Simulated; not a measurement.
# Hg3Mn3, a composed functional: a self-consistent calculation at fixed positions

Program: an electronic-structure code (development build), plane waves with its own PAW datasets. The cell is a slab in vacuum. It was generated, and needn't be a real material.

## Input

Lengths are in Å, energies in eV and positions fractional. Keys for the starting density, mixing and convergence are left out.

```yaml
crystal:
  lattice:
    - [3.416555, 0.0, 0.0]
    - [-0.005641, -3.399659, 0.0]
    - [0.0, 0.0, 22.569337]
  atoms:
    - { symbol: Hg, position: [0.962115, 0.048895, 0.028986] }
    - { symbol: Hg, position: [0.972219, 0.995448, 0.193741] }
    - { symbol: Hg, position: [0.978656, 0.081812, 0.34878] }
    - { symbol: Mn, position: [0.485778, 0.432707, 0.115328] }
    - { symbol: Mn, position: [0.386014, 0.459106, 0.262983] }
    - { symbol: Mn, position: [0.493748, 0.478374, 0.414705] }
kpoints:
  mp_grid: { grid: [5, 5, 1], shift: [0.5, 0.0, 0.0] }
magnetization:
  spin_polarized: false
scf:
  occupations: { method: cold, width: 0.0134 }
  lower_state_search: "off"
hamiltonian:
  pseudopotentials: { kind: paw }
  xc:
    exchange: { pbe: { weight: 1.0, kappa: 0.506, mu: 0.2279 } }
    correlation: pbesol
basis:
  ecutwfc: 420
```

## Result

- Free energy: -53170.5609 eV per cell, -8861.7602 eV per atom (its zero depends on the PAW datasets)
- Energy extrapolated to zero smearing: -53170.5611 eV per cell
- Valence electrons: 105
- k-points at the start of the run: 13
- Spin: not polarised

Electrons near each atom are the smooth valence density's integral over a sphere (radii in Å: Hg 1.40, Mn 1.40). The spheres may overlap, only waves up to 11 Å⁻¹ are summed, and the values aren't ionic charges.

| Atom | Electrons |
|---|---|
| Hg 1 | 18.47 |
| Hg 2 | 18.62 |
| Hg 3 | 18.64 |
| Mn 4 | 13.93 |
| Mn 5 | 14.06 |
| Mn 6 | 13.96 |

Long-wave Fourier components of the smooth valence density, as its integral over the cell times exp(-iG·r), in electrons:

| h k l | d, Å | Re | Im |
|---|---|---|---|
| 0 0 1 | 22.569 | 12.0 | -70.6 |
| 0 0 2 | 11.285 | -8.53 | -0.45 |
| 0 0 3 | 7.523 | 13.3 | -17.8 |
| 0 0 4 | 5.642 | -5.65 | -1.32 |
| 0 0 5 | 4.514 | 20.1 | -4.76 |
| 0 0 6 | 3.762 | 0.44 | -18.1 |
| 1 0 0 | 3.417 | 10.0 | -1.29 |
| 0 1 0 | 3.400 | 6.91 | -19.5 |
| 1 0 1 | 3.378 | 7.81 | -1.63 |
| 1 0 -1 | 3.378 | 15.5 | 7.92 |
| 0 1 1 | 3.362 | 0.76 | -3.76 |
| 0 1 -1 | 3.362 | 25.7 | -0.05 |
| 1 0 2 | 3.270 | 1.02 | 6.61 |
| 1 0 -2 | 3.270 | -2.02 | 8.15 |

This state isn't known to be the ground state.
